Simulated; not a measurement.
# Rb2, a composed functional: a self-consistent calculation at fixed positions

Program: an electronic-structure code (development build), plane waves with its own PAW datasets. The cell is a slab in vacuum. It was generated, and needn't be a real material.

## Input

Lengths are in Å, energies in eV and positions fractional. Keys for the starting density, mixing and convergence are left out.

```yaml
crystal:
  lattice:
    - [4.884026, 0.0, 0.0]
    - [-1.724526, 4.614136, 0.0]
    - [0.0, 0.0, 21.02795435]
  atoms:
    - { symbol: Rb, position: [0.196814, 0.783714, 0.40422382] }
    - { symbol: Rb, position: [0.675988, 0.230213, 0.59577618] }
kpoints:
  mp_grid: { grid: [4, 4, 1], shift: [0.5, 0.5, 0.0] }
magnetization:
  spin_polarized: false
scf:
  occupations: { method: fermi_dirac }
  lower_state_search: "off"
hamiltonian:
  pseudopotentials: { kind: paw }
  xc: { exchange: rpw86, correlation: pbe }
efield:
  axis: 3
  dipole_correction: true
basis:
  ecutwfc: 420
```

## Result

- Free energy: -6607.6717 eV per cell, -3303.8359 eV per atom (its zero depends on the PAW datasets)
- Energy extrapolated to zero smearing: -6607.6401 eV per cell
- Valence electrons: 18
- k-points at the start of the run: 8
- Spin: not polarised

Electrons near each atom are the smooth valence density's integral over a sphere (radii in Å: Rb 1.40). The spheres may overlap, only waves up to 11 Å⁻¹ are summed, and the values aren't ionic charges.

| Atom | Electrons |
|---|---|
| Rb 1 | 7.41 |
| Rb 2 | 7.41 |

Long-wave Fourier components of the smooth valence density, as its integral over the cell times exp(-iG·r), in electrons:

| h k l | d, Å | Re | Im |
|---|---|---|---|
| 0 0 1 | 21.028 | -14.5 | 0.00 |
| 0 0 2 | 10.514 | 6.01 | 0.00 |
| 0 0 3 | 7.009 | 3.36 | 0.00 |
| 0 0 4 | 5.257 | -9.78 | 0.00 |
| 0 1 0 | 4.614 | 2.02 | -0.09 |
| 1 0 0 | 4.575 | -0.72 | -0.31 |
| 0 1 1 | 4.507 | 5.00 | -0.22 |
| 0 1 -1 | 4.507 | -8.30 | 0.36 |
| 1 0 1 | 4.470 | -5.59 | -2.36 |
| 1 0 -1 | 4.470 | 6.77 | 2.86 |
| 0 1 2 | 4.225 | -9.84 | 0.43 |
| 0 1 -2 | 4.225 | 11.2 | -0.49 |
| 0 0 5 | 4.206 | 11.4 | 0.00 |
| 1 0 2 | 4.195 | 9.53 | 4.02 |

This state isn't known to be the ground state.
